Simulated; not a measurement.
# Bi2Cd2I2S4Br, r2SCAN: a self-consistent calculation at fixed positions

Program: an electronic-structure code (development build), plane waves with its own PAW datasets. The cell is a crystal's, with a point defect. It was generated, and needn't be a real material.

## Input

Lengths are in Å, energies in eV and positions fractional. Keys for the starting density, mixing and convergence are left out.

```yaml
crystal:
  lattice:
    - [0.063238, 4.246941, -0.070174]
    - [6.748166, -2.020445, 0.068372]
    - [0.105738, 0.172972, -10.452045]
  atoms:
    - { symbol: Bi, position: [0.342518, 0.58239, 0.323058] }
    - { symbol: Bi, position: [0.707164, 0.383759, 0.683648] }
    - { symbol: Cd, position: [0.011837, 0.982217, 0.501709] }
    - { symbol: Cd, position: [0.02639, 0.953497, 0.975928] }
    - { symbol: I, position: [0.368403, 0.697298, 0.934967] }
    - { symbol: I, position: [0.587479, 0.27178, 0.086323] }
    - { symbol: S, position: [0.980419, 0.858007, 0.250248] }
    - { symbol: S, position: [0.108422, 0.12945, 0.730566] }
    - { symbol: S, position: [0.325674, 0.7157, 0.561262] }
    - { symbol: S, position: [0.651041, 0.28226, 0.434015] }
    - { symbol: Br, position: [0.56376, 0.100011, 0.848248] }
kpoints:
  mp_grid: { grid: [5, 3, 2], shift: [0.5, 0.5, 0.0] }
magnetization:
  spin_polarized: false
scf:
  occupations: { method: gaussian, width: 0.0204 }
  lower_state_search: "off"
hamiltonian:
  pseudopotentials: { kind: paw }
  xc: r2scan
basis:
  ecutwfc: 500
```

## Result

- Free energy: -62830.1015 eV per cell, -5711.8274 eV per atom (its zero depends on the PAW datasets)
- Energy extrapolated to zero smearing: -62830.1010 eV per cell
- Valence electrons: 135
- k-points at the start of the run: 16
- Spin: not polarised

Electrons near each atom are the smooth valence density's integral over a sphere (radii in Å: Bi 1.40, Cd 1.40, I 1.40, S 1.32, Br 1.40). The spheres may overlap, only waves up to 11 Å⁻¹ are summed, and the values aren't ionic charges.

| Atom | Electrons |
|---|---|
| Bi 1 | 12.53 |
| Bi 2 | 12.70 |
| Cd 3 | 18.52 |
| Cd 4 | 18.72 |
| I 5 | 15.20 |
| I 6 | 15.11 |
| S 7 | 5.14 |
| S 8 | 5.43 |
| S 9 | 5.22 |
| S 10 | 5.17 |
| Br 11 | 6.51 |

Long-wave Fourier components of the smooth valence density, as its integral over the cell times exp(-iG·r), in electrons:

| h k l | d, Å | Re | Im |
|---|---|---|---|
| 0 0 1 | 10.448 | 9.24 | 6.41 |
| 0 1 0 | 6.777 | 17.1 | 1.23 |
| 0 1 1 | 5.698 | 10.5 | 9.22 |
| 0 1 -1 | 5.674 | 0.18 | -4.32 |
| 0 0 2 | 5.224 | 30.5 | 7.04 |
| 0 1 2 | 4.147 | 6.72 | 14.6 |
| 0 1 -2 | 4.129 | 52.6 | 6.67 |
| 1 0 0 | 4.085 | 2.67 | -5.76 |
| 1 -1 0 | 4.016 | 11.5 | -12.7 |
| 1 0 1 | 3.848 | -17.1 | 0.44 |
| 1 -1 1 | 3.787 | -3.82 | -8.86 |
| 1 0 -1 | 3.762 | -7.52 | -6.13 |
| 1 -1 -1 | 3.712 | -10.5 | -0.36 |
| 0 0 3 | 3.483 | 14.4 | 6.27 |

This state isn't known to be the ground state.
